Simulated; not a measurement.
# Br4Au2Cl2, r2SCAN: a self-consistent calculation at fixed positions

Program: an electronic-structure code (development build), plane waves with its own PAW datasets. The cell is a known structure type with other elements put in, at an estimated volume. It was generated, and needn't be a real material.

## Input

Lengths are in Å, energies in eV and positions fractional. Keys for the starting density, mixing and convergence are left out.

```yaml
crystal:
  lattice:
    - [4.019815, 0.0, 0.0]
    - [2.009908, -5.933227, 0.0]
    - [0.0, 0.0, -8.772597]
  atoms:
    - { symbol: Br, position: [0.61077, 0.77846, 0.94839] }
    - { symbol: Br, position: [0.38923, 0.22154, 0.44839] }
    - { symbol: Br, position: [0.38923, 0.22154, 0.05161] }
    - { symbol: Br, position: [0.61077, 0.77846, 0.55161] }
    - { symbol: Au, position: [0.08659, 0.82682, 0.75] }
    - { symbol: Au, position: [0.91341, 0.17318, 0.25] }
    - { symbol: Cl, position: [0.8391, 0.3218, 0.75] }
    - { symbol: Cl, position: [0.1609, 0.6782, 0.25] }
kpoints:
  mp_grid: { grid: [5, 3, 2], shift: [0.0, 0.5, 0.5] }
magnetization:
  spin_polarized: false
scf:
  occupations: { method: fermi_dirac }
  lower_state_search: "off"
hamiltonian:
  pseudopotentials: { kind: paw }
  xc: r2scan
basis:
  ecutwfc: 500
```

## Result

- Free energy: -39664.1523 eV per cell, -4958.0190 eV per atom (its zero depends on the PAW datasets)
- Energy extrapolated to zero smearing: -39663.9662 eV per cell
- Valence electrons: 80
- k-points at the start of the run: 8
- Spin: not polarised

Electrons near each atom are the smooth valence density's integral over a sphere (radii in Å: Br 1.40, Au 1.40, Cl 1.28). The spheres may overlap, only waves up to 11 Å⁻¹ are summed, and the values aren't ionic charges.

| Atom | Electrons |
|---|---|
| Br 1 | 5.95 |
| Br 2 | 5.95 |
| Br 3 | 5.95 |
| Br 4 | 5.95 |
| Au 5 | 17.62 |
| Au 6 | 17.62 |
| Cl 7 | 6.06 |
| Cl 8 | 6.06 |

Long-wave Fourier components of the smooth valence density, as its integral over the cell times exp(-iG·r), in electrons:

| h k l | d, Å | Re | Im |
|---|---|---|---|
| 0 1 0 | 5.933 | 14.0 | 0.00 |
| 0 1 1 | 4.915 | -23.8 | 0.00 |
| 0 1 -1 | 4.915 | 23.8 | 0.00 |
| 0 0 2 | 4.386 | -25.7 | 0.00 |
| 1 0 0 | 3.807 | 16.4 | 0.00 |
| 1 1 0 | 3.807 | 16.4 | 0.00 |
| 0 1 2 | 3.527 | -6.53 | 0.00 |
| 0 1 -2 | 3.527 | -6.53 | 0.00 |
| 1 0 1 | 3.493 | 3.61 | 0.00 |
| 1 0 -1 | 3.493 | -3.61 | 0.00 |
| 1 1 1 | 3.493 | -3.61 | 0.00 |
| 1 1 -1 | 3.493 | 3.61 | 0.00 |
| 0 2 0 | 2.967 | -27.6 | 0.00 |
| 1 0 2 | 2.875 | -29.0 | 0.00 |

This state isn't known to be the ground state.
